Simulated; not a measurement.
# Y2P2Se2Hg, a composed functional: a self-consistent calculation at fixed positions

Program: an electronic-structure code (development build), plane waves with its own PAW datasets. The cell is a crystal's, with a point defect. It was generated, and needn't be a real material.

## Input

Lengths are in Å, energies in eV and positions fractional. Keys for the starting density, mixing and convergence are left out.

```yaml
crystal:
  lattice:
    - [0.065108, -0.052002, 5.455529]
    - [4.081878, -0.076855, 0.047374]
    - [1.875599, 6.88623, -2.769452]
  atoms:
    - { symbol: "Y", position: [0.632524, 0.867561, 0.243799] }
    - { symbol: "Y", position: [0.375672, 0.129968, 0.755805] }
    - { symbol: P, position: [0.22306, 0.480069, 0.004512] }
    - { symbol: P, position: [0.774164, 0.506849, 0.000187] }
    - { symbol: Se, position: [0.20944, 0.790534, 0.421954] }
    - { symbol: Se, position: [0.794649, 0.204953, 0.574521] }
    - { symbol: Hg, position: [0.068648, 0.799069, 0.129982] }
kpoints:
  mp_grid: { grid: [4, 5, 3], shift: [0.5, 0.0, 0.5] }
magnetization:
  spin_polarized: false
scf:
  occupations: { method: fermi_dirac }
  lower_state_search: "off"
hamiltonian:
  pseudopotentials: { kind: paw }
  xc: { exchange: pbe, correlation: pbe }
total_charge: 1
basis:
  ecutwfc: 420
```

## Result

- Free energy: -33971.5989 eV per cell, -4853.0856 eV per atom (its zero depends on the PAW datasets)
- Energy extrapolated to zero smearing: -33971.5360 eV per cell
- Valence electrons: 83
- k-points at the start of the run: 30
- Spin: not polarised

Electrons near each atom are the smooth valence density's integral over a sphere (radii in Å: Y 1.40, P 1.39, Se 1.40, Hg 1.40). The spheres may overlap, only waves up to 11 Å⁻¹ are summed, and the values aren't ionic charges.

| Atom | Electrons |
|---|---|
| Y 1 | 8.85 |
| Y 2 | 8.68 |
| P 3 | 4.93 |
| P 4 | 4.95 |
| Se 5 | 15.61 |
| Se 6 | 14.86 |
| Hg 7 | 19.66 |

Long-wave Fourier components of the smooth valence density, as its integral over the cell times exp(-iG·r), in electrons:

| h k l | d, Å | Re | Im |
|---|---|---|---|
| 0 0 1 | 6.894 | -4.95 | -13.5 |
| 1 0 -1 | 5.104 | 10.4 | 6.34 |
| 1 0 0 | 5.040 | 12.4 | -6.57 |
| 0 1 0 | 3.952 | 14.8 | 14.1 |
| 0 1 1 | 3.872 | 23.2 | 6.46 |
| 1 0 -2 | 3.547 | -1.65 | 13.3 |
| 1 0 1 | 3.483 | -2.79 | -13.2 |
| 0 0 2 | 3.447 | 5.25 | -13.6 |
| 1 1 0 | 3.303 | 19.5 | 10.0 |
| 1 -1 -1 | 3.231 | 19.6 | -10.5 |
| 0 1 -1 | 3.110 | -32.8 | 11.0 |
| 1 1 -1 | 3.028 | -21.5 | 12.6 |
| 0 1 2 | 2.995 | -12.2 | -5.11 |
| 1 -1 0 | 2.947 | -19.5 | -11.6 |

This state isn't known to be the ground state.
